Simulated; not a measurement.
# VF3Na, PBE: a self-consistent calculation at fixed positions

Program: an electronic-structure code (development build), plane waves with its own PAW datasets. The cell is a known structure type with other elements put in, at an estimated volume. It was generated, and needn't be a real material.

## Input

Lengths are in Å, energies in eV and positions fractional. Keys for the starting density, mixing and convergence are left out.

```yaml
crystal:
  lattice:
    - [4.26744624, 0.0, 0.0]
    - [0.0, 4.26744624, 0.0]
    - [0.0, 0.0, 4.26744624]
  atoms:
    - { symbol: V, position: [0.0, 0.0, 0.0], spin: 3.0 }
    - { symbol: F, position: [0.5, 0.0, 0.0] }
    - { symbol: F, position: [0.0, 0.5, 0.0] }
    - { symbol: F, position: [0.0, 0.0, 0.5] }
    - { symbol: Na, position: [0.5, 0.5, 0.5] }
kpoints:
  mp_grid: { grid: [4, 4, 4], shift: [0.0, 0.0, 0.0] }
magnetization:
  spin_polarized: true
scf:
  occupations: { method: gaussian, width: 0.0287 }
hamiltonian:
  pseudopotentials: { kind: paw }
  xc: pbe
basis:
  ecutwfc: 420
```

## Result

- Free energy: -6827.9110 eV per cell, -1365.5822 eV per atom (its zero depends on the PAW datasets)
- Energy extrapolated to zero smearing: -6827.9106 eV per cell
- Valence electrons: 43
- k-points at the start of the run: 10
- Spin: collinear
- Total spin moment of the cell: about 3.0 μB

Electrons near each atom are the smooth valence density's integral over a sphere (radii in Å: V 1.40, F 0.96, Na 1.40). The spheres may overlap, only waves up to 11 Å⁻¹ are summed, and the values aren't ionic charges. The spin moments are the program's own, from other spheres that don't overlap.

| Atom | Electrons | Spin moment, μB |
|---|---|---|
| V 1 | 12.03 | 2.26 |
| F 2 | 6.70 | 0.03 |
| F 3 | 6.70 | 0.03 |
| F 4 | 6.70 | 0.03 |
| Na 5 | 8.05 | 0.00 |

Long-wave Fourier components of the smooth valence density, as its integral over the cell times exp(-iG·r), in electrons:

| h k l | d, Å | Re | Im |
|---|---|---|---|
| 0 0 1 | 4.267 | 8.97 | 0.00 |
| 0 1 0 | 4.267 | 8.97 | 0.00 |
| 1 0 0 | 4.267 | 8.97 | 0.00 |
| 0 1 1 | 3.018 | 9.49 | 0.00 |
| 0 1 -1 | 3.018 | 9.49 | 0.00 |
| 1 0 1 | 3.018 | 9.49 | 0.00 |
| 1 0 -1 | 3.018 | 9.49 | 0.00 |
| 1 1 0 | 3.018 | 9.49 | 0.00 |
| 1 -1 0 | 3.018 | 9.49 | 0.00 |
| 1 1 1 | 2.464 | -13.4 | 0.00 |
| 1 1 -1 | 2.464 | -13.4 | 0.00 |
| 1 -1 1 | 2.464 | -13.4 | 0.00 |
| 1 -1 -1 | 2.464 | -13.4 | 0.00 |
| 0 0 2 | 2.134 | 24.7 | 0.00 |

This state isn't known to be the ground state.
